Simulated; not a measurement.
# SbNiHo, r2SCAN: a self-consistent calculation at fixed positions

Program: an electronic-structure code (development build), plane waves with its own PAW datasets. The cell is a crystal's, with a point defect. It was generated, and needn't be a real material.

## Input

Lengths are in Å, energies in eV and positions fractional. Keys for the starting density, mixing and convergence are left out.

```yaml
crystal:
  lattice:
    - [0.037664, 3.074696, 3.190423]
    - [3.272518, -0.023141, 3.251228]
    - [3.306817, 3.169801, -0.05744]
  atoms:
    - { symbol: Sb, position: [0.515786, 0.48705, 0.499675] }
    - { symbol: Ni, position: [0.253848, 0.252774, 0.229218] }
    - { symbol: Ho, position: [0.992082, 0.995524, 0.009126] }
kpoints:
  mp_grid: { grid: [5, 5, 5], shift: [0.5, 0.0, 0.5] }
magnetization:
  spin_polarized: false
scf:
  occupations: { method: cold, width: 0.0298 }
hamiltonian:
  pseudopotentials: { kind: paw }
  xc: r2scan
basis:
  ecutwfc: 500
```

## Result

- Free energy: -23674.4799 eV per cell, -7891.4933 eV per atom (its zero depends on the PAW datasets)
- Energy extrapolated to zero smearing: -23674.4786 eV per cell
- Valence electrons: 54
- k-points at the start of the run: 63
- Spin: not polarised

Electrons near each atom are the smooth valence density's integral over a sphere (radii in Å: Sb 1.40, Ni 1.38, Ho 1.40). The spheres may overlap, only waves up to 11 Å⁻¹ are summed, and the values aren't ionic charges.

| Atom | Electrons |
|---|---|
| Sb 1 | 13.23 |
| Ni 2 | 17.66 |
| Ho 3 | 18.96 |

Long-wave Fourier components of the smooth valence density, as its integral over the cell times exp(-iG·r), in electrons:

| h k l | d, Å | Re | Im |
|---|---|---|---|
| 0 0 1 | 3.787 | 6.91 | -15.9 |
| 0 1 0 | 3.733 | 4.71 | -15.4 |
| 1 1 1 | 3.696 | 3.60 | 15.4 |
| 1 0 0 | 3.638 | 4.58 | -13.1 |
| 0 1 1 | 3.270 | 9.67 | -1.24 |
| 1 1 0 | 3.248 | 9.51 | 1.53 |
| 1 0 1 | 3.132 | 9.19 | -2.48 |
| 1 2 1 | 2.306 | 29.4 | 1.81 |
| 1 0 -1 | 2.303 | 29.2 | -1.32 |
| 0 1 -1 | 2.297 | 29.2 | -0.26 |
| 1 1 2 | 2.288 | 29.0 | 2.05 |
| 1 -1 0 | 2.237 | 28.5 | -1.04 |
| 2 1 1 | 2.214 | 28.3 | 0.72 |
| 0 1 2 | 1.982 | 1.02 | 8.75 |

This state isn't known to be the ground state.
